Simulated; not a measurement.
# Ge2Ba2Ag2, PBE: a self-consistent calculation at fixed positions

Program: an electronic-structure code (development build), plane waves with its own PAW datasets. The cell is a known structure type with other elements put in, then strained and with its atoms displaced. It was generated, and needn't be a real material.

## Input

Lengths are in Å, energies in eV and positions fractional. Keys for the starting density, mixing and convergence are left out.

```yaml
crystal:
  lattice:
    - [4.90453, -0.002252, -0.000559]
    - [-2.454216, 4.271033, 0.003205]
    - [-0.000703, 0.004248, 6.211332]
  atoms:
    - { symbol: Ge, position: [0.354884, 0.6897, 0.741548] }
    - { symbol: Ge, position: [0.677695, 0.348078, 0.244764] }
    - { symbol: Ba, position: [0.342535, 0.646557, 0.247287] }
    - { symbol: Ba, position: [0.684362, 0.344759, 0.759523] }
    - { symbol: Ag, position: [0.006579, 0.990036, 0.00431] }
    - { symbol: Ag, position: [0.005281, 0.014345, 0.493841] }
kpoints:
  mp_grid: { grid: [4, 4, 3], shift: [0.0, 0.0, 0.5] }
magnetization:
  spin_polarized: false
scf:
  occupations: { method: fermi_dirac }
  lower_state_search: "off"
hamiltonian:
  pseudopotentials: { kind: paw }
  xc: pbe
basis:
  ecutwfc: 420
```

## Result

- Free energy: -35668.0357 eV per cell, -5944.6726 eV per atom (its zero depends on the PAW datasets)
- Energy extrapolated to zero smearing: -35667.9605 eV per cell
- Valence electrons: 86
- k-points at the start of the run: 26
- Spin: not polarised

Electrons near each atom are the smooth valence density's integral over a sphere (radii in Å: Ge 1.40, Ba 1.40, Ag 1.40). The spheres may overlap, only waves up to 11 Å⁻¹ are summed, and the values aren't ionic charges.

| Atom | Electrons |
|---|---|
| Ge 1 | 12.94 |
| Ge 2 | 12.96 |
| Ba 3 | 7.63 |
| Ba 4 | 7.59 |
| Ag 5 | 18.10 |
| Ag 6 | 18.10 |

Long-wave Fourier components of the smooth valence density, as its integral over the cell times exp(-iG·r), in electrons:

| h k l | d, Å | Re | Im |
|---|---|---|---|
| 0 0 1 | 6.211 | 0.32 | -1.15 |
| 0 1 0 | 4.270 | 13.1 | 0.69 |
| 1 -1 0 | 4.255 | 14.4 | -0.36 |
| 1 0 0 | 4.251 | 13.2 | 0.55 |
| 0 1 1 | 3.521 | -11.3 | 2.66 |
| 0 1 -1 | 3.516 | 11.0 | -0.30 |
| 1 -1 -1 | 3.512 | 10.2 | -1.08 |
| 1 0 1 | 3.509 | 9.97 | -1.25 |
| 1 -1 1 | 3.509 | -10.4 | -5.29 |
| 1 0 -1 | 3.507 | -9.89 | 2.89 |
| 0 0 2 | 3.106 | -0.99 | -1.09 |
| 0 1 2 | 2.513 | 33.1 | -0.36 |
| 0 1 -2 | 2.510 | 31.6 | -1.98 |
| 1 -1 -2 | 2.510 | 31.5 | -1.45 |

This state isn't known to be the ground state.
